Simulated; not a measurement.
# K4O6Pb4, PBE: a self-consistent calculation at fixed positions

Program: an electronic-structure code (development build), plane waves with its own PAW datasets. The cell is strained, with displaced atoms. It was generated, and needn't be a real material.

## Input

Lengths are in Å, energies in eV and positions fractional. Keys for the starting density, mixing and convergence are left out.

```yaml
crystal:
  lattice:
    - [-4.30879, 4.365573, 4.296341]
    - [4.281658, -4.253779, 4.157415]
    - [4.291641, 4.23663, -4.184547]
  atoms:
    - { symbol: K, position: [0.050306, 0.046068, 0.046381] }
    - { symbol: K, position: [0.487655, 0.990664, 0.441254] }
    - { symbol: K, position: [0.434276, 0.484442, 0.991844] }
    - { symbol: K, position: [0.984384, 0.438732, 0.501983] }
    - { symbol: O, position: [0.253713, 0.533413, 0.297121] }
    - { symbol: O, position: [0.762575, 0.965741, 0.217881] }
    - { symbol: O, position: [0.293113, 0.255918, 0.529384] }
    - { symbol: O, position: [0.208548, 0.740143, 0.958843] }
    - { symbol: O, position: [0.550808, 0.291298, 0.265402] }
    - { symbol: O, position: [0.962878, 0.207042, 0.756145] }
    - { symbol: Pb, position: [0.52008, 0.510245, 0.512115] }
    - { symbol: Pb, position: [0.510465, 0.012278, 0.997612] }
    - { symbol: Pb, position: [0.978681, 0.490971, 0.002058] }
    - { symbol: Pb, position: [0.997498, 0.978795, 0.487664] }
kpoints:
  mp_grid: { grid: [3, 3, 3], shift: [0.0, 0.0, 0.0] }
magnetization:
  spin_polarized: false
scf:
  occupations: { method: fermi_dirac }
  lower_state_search: "off"
hamiltonian:
  pseudopotentials: { kind: paw }
  xc: pbe
basis:
  ecutwfc: 420
```

## Result

- Free energy: -57183.8139 eV per cell, -4084.5581 eV per atom (its zero depends on the PAW datasets)
- Energy extrapolated to zero smearing: -57183.8138 eV per cell
- Valence electrons: 128
- k-points at the start of the run: 14
- Spin: not polarised

Electrons near each atom are the smooth valence density's integral over a sphere (radii in Å: K 1.40, O 0.95, Pb 1.40). The spheres may overlap, only waves up to 11 Å⁻¹ are summed, and the values aren't ionic charges.

| Atom | Electrons |
|---|---|
| K 1 | 7.87 |
| K 2 | 7.86 |
| K 3 | 7.86 |
| K 4 | 7.87 |
| O 5 | 5.58 |
| O 6 | 5.61 |
| O 7 | 5.61 |
| O 8 | 5.57 |
| O 9 | 5.63 |
| O 10 | 5.57 |
| Pb 11 | 12.15 |
| Pb 12 | 12.02 |
| Pb 13 | 12.02 |
| Pb 14 | 12.05 |

Long-wave Fourier components of the smooth valence density, as the integral over the cell of the density times exp(-iG·r), in electrons:

| h k l | d, Å | Re | Im |
|---|---|---|---|
| 1 0 0 | 6.108 | 0.69 | -9.25 |
| 1 -1 0 | 6.083 | 0.30 | 9.74 |
| 0 0 1 | 6.060 | -0.75 | -12.9 |
| 1 0 -1 | 6.038 | 0.99 | -11.1 |
| 0 1 0 | 6.000 | -0.40 | -13.1 |
| 0 1 -1 | 5.950 | 0.70 | 11.1 |
| 1 -1 1 | 4.300 | -24.7 | 1.71 |
| 1 -1 -1 | 4.287 | -23.9 | 1.14 |
| 1 1 -1 | 4.226 | -24.2 | 1.86 |
| 2 -1 0 | 3.538 | -1.90 | 6.56 |
| 1 0 1 | 3.522 | 4.68 | 6.80 |
| 2 -1 -1 | 3.521 | -2.50 | 7.13 |
| 2 0 -1 | 3.509 | 2.22 | -7.37 |
| 0 1 1 | 3.497 | 3.42 | 4.01 |

This state isn't known to be the ground state.
